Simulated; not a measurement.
# Hg3Ge2S7K2, PBE: a self-consistent calculation at fixed positions

Program: an electronic-structure code (development build), plane waves with its own PAW datasets. The cell is a crystal's, with a point defect. It was generated, and needn't be a real material.

## Input

Lengths are in Å, energies in eV and positions fractional. Keys for the starting density, mixing and convergence are left out.

```yaml
crystal:
  lattice:
    - [4.702731, 4.080658, 0.027969]
    - [4.709051, -4.087911, 0.001545]
    - [0.736719, -0.031032, -9.404077]
  atoms:
    - { symbol: Hg, position: [0.633684, 0.366878, 0.502528] }
    - { symbol: Hg, position: [0.182257, 0.855823, 0.489212] }
    - { symbol: Hg, position: [0.462411, 0.525701, 0.98206] }
    - { symbol: Ge, position: [0.093129, 0.446809, 0.253202] }
    - { symbol: Ge, position: [0.626511, 0.865354, 0.722563] }
    - { symbol: S, position: [0.215113, 0.247007, 0.450468] }
    - { symbol: S, position: [0.699421, 0.820928, 0.546644] }
    - { symbol: S, position: [0.241662, 0.297842, 0.044362] }
    - { symbol: S, position: [0.744811, 0.723331, 0.915972] }
    - { symbol: S, position: [0.754903, 0.389335, 0.252086] }
    - { symbol: S, position: [0.646735, 0.240478, 0.750527] }
    - { symbol: S, position: [0.179097, 0.773365, 0.239773] }
    - { symbol: K, position: [0.653034, 0.94434, 0.237049] }
    - { symbol: K, position: [0.074902, 0.317827, 0.781652] }
kpoints:
  mp_grid: { grid: [3, 3, 2], shift: [0.0, 0.5, 0.0] }
magnetization:
  spin_polarized: false
scf:
  occupations: { method: fermi_dirac }
  lower_state_search: "off"
hamiltonian:
  pseudopotentials: { kind: paw }
  xc: pbe
basis:
  ecutwfc: 420
```

## Result

- Free energy: -59421.3238 eV per cell, -4244.3803 eV per atom (its zero depends on the PAW datasets)
- Energy extrapolated to zero smearing: -59421.2837 eV per cell
- Valence electrons: 148
- k-points at the start of the run: 10
- Spin: not polarised

Electrons near each atom are the smooth valence density's integral over a sphere (radii in Å: Hg 1.40, Ge 1.40, S 1.32, K 1.40). The spheres may overlap, only waves up to 11 Å⁻¹ are summed, and the values aren't ionic charges.

| Atom | Electrons |
|---|---|
| Hg 1 | 18.58 |
| Hg 2 | 18.64 |
| Hg 3 | 18.85 |
| Ge 4 | 13.35 |
| Ge 5 | 14.05 |
| S 6 | 5.34 |
| S 7 | 6.07 |
| S 8 | 5.59 |
| S 9 | 5.52 |
| S 10 | 5.42 |
| S 11 | 5.35 |
| S 12 | 5.42 |
| K 13 | 7.85 |
| K 14 | 7.90 |

Long-wave Fourier components of the smooth valence density, as its integral over the cell times exp(-iG·r), in electrons:

| h k l | d, Å | Re | Im |
|---|---|---|---|
| 0 0 1 | 9.406 | -19.5 | -3.53 |
| 0 1 0 | 6.165 | -20.6 | 1.07 |
| 1 0 0 | 6.158 | -18.5 | 1.87 |
| 0 1 1 | 5.289 | -23.8 | 10.4 |
| 1 0 1 | 5.260 | -25.6 | -19.5 |
| 1 0 -1 | 5.051 | 7.07 | 12.9 |
| 0 1 -1 | 5.033 | -17.2 | -10.7 |
| 0 0 2 | 4.703 | 12.5 | 4.38 |
| 1 1 0 | 4.693 | 7.60 | -0.29 |
| 1 1 1 | 4.331 | -7.75 | 2.12 |
| 1 -1 0 | 4.084 | 3.00 | 6.54 |
| 1 1 -1 | 4.079 | -19.9 | 8.07 |
| 0 1 2 | 3.841 | -10.0 | -4.61 |
| 1 0 2 | 3.820 | -14.7 | -9.89 |

This state isn't known to be the ground state.
